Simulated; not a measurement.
# MnInPd2, PBE0: a self-consistent calculation at fixed positions

Program: an electronic-structure code (development build), plane waves with its own PAW datasets. The cell is a known structure type with other elements put in, then strained and with its atoms displaced. It was generated, and needn't be a real material.

## Input

Lengths are in Å, energies in eV and positions fractional. Keys for the starting density, mixing and convergence are left out.

```yaml
crystal:
  lattice:
    - [0.127209, 3.158578, 3.18471]
    - [3.263099, 0.038737, 3.273182]
    - [3.218018, 3.201969, 0.083818]
  atoms:
    - { symbol: Mn, position: [0.502009, 0.494521, 0.507418], spin: 4.5 }
    - { symbol: In, position: [0.994589, 0.001103, 0.002471] }
    - { symbol: Pd, position: [0.25287, 0.253735, 0.250199], spin: 1.0 }
    - { symbol: Pd, position: [0.751139, 0.752351, 0.743866], spin: 1.0 }
kpoints:
  mp_grid: { grid: [3, 3, 3], shift: [0, 0, 0] }
magnetization:
  spin_polarized: true
scf:
  occupations: { method: fermi_dirac, width: 0.0679 }
  lower_state_search: full
hamiltonian:
  pseudopotentials: { kind: paw }
  xc: pbe0
basis:
  ecutwfc: 420
```

## Result

- Free energy: -23451.4793 eV per cell, -5862.8698 eV per atom (its zero depends on the PAW datasets)
- Energy extrapolated to zero smearing: -23451.4791 eV per cell
- Valence electrons: 64
- Spin: collinear
- Total spin moment of the cell: about 4.7 μB

Electrons near each atom are the smooth valence density's integral over a sphere (radii in Å: Mn 1.40, In 1.40, Pd 1.40). The spheres may overlap, only waves up to 11 Å⁻¹ are summed, and the values aren't ionic charges. The spin moments are the program's own, from other spheres that don't overlap.

| Atom | Electrons | Spin moment, μB |
|---|---|---|
| Mn 1 | 14.08 | 4.38 |
| In 2 | 11.66 | -0.02 |
| Pd 3 | 17.46 | 0.16 |
| Pd 4 | 17.46 | 0.16 |

Long-wave Fourier components of the smooth valence density, as the integral over the cell of the density times exp(-iG·r), in electrons:

| h k l | d, Å | Re | Im |
|---|---|---|---|
| 1 1 1 | 3.761 | -1.81 | 0.39 |
| 0 1 0 | 3.700 | -2.75 | -0.46 |
| 0 0 1 | 3.632 | -3.18 | 0.39 |
| 1 0 0 | 3.566 | -2.82 | 0.44 |
| 1 1 0 | 3.183 | -5.86 | 1.23 |
| 0 1 1 | 3.173 | -5.85 | -0.30 |
| 1 0 1 | 3.160 | -5.86 | -0.64 |
| 1 2 1 | 2.311 | 32.3 | -0.47 |
| 1 1 2 | 2.269 | 31.6 | -0.53 |
| 0 1 -1 | 2.246 | 31.3 | 0.07 |
| 2 1 1 | 2.240 | 31.2 | -0.51 |
| 1 -1 0 | 2.210 | 30.7 | -0.06 |
| 1 0 -1 | 2.189 | 30.3 | 0.02 |
| 1 2 2 | 1.956 | -3.54 | 0.23 |

This state isn't known to be the ground state.
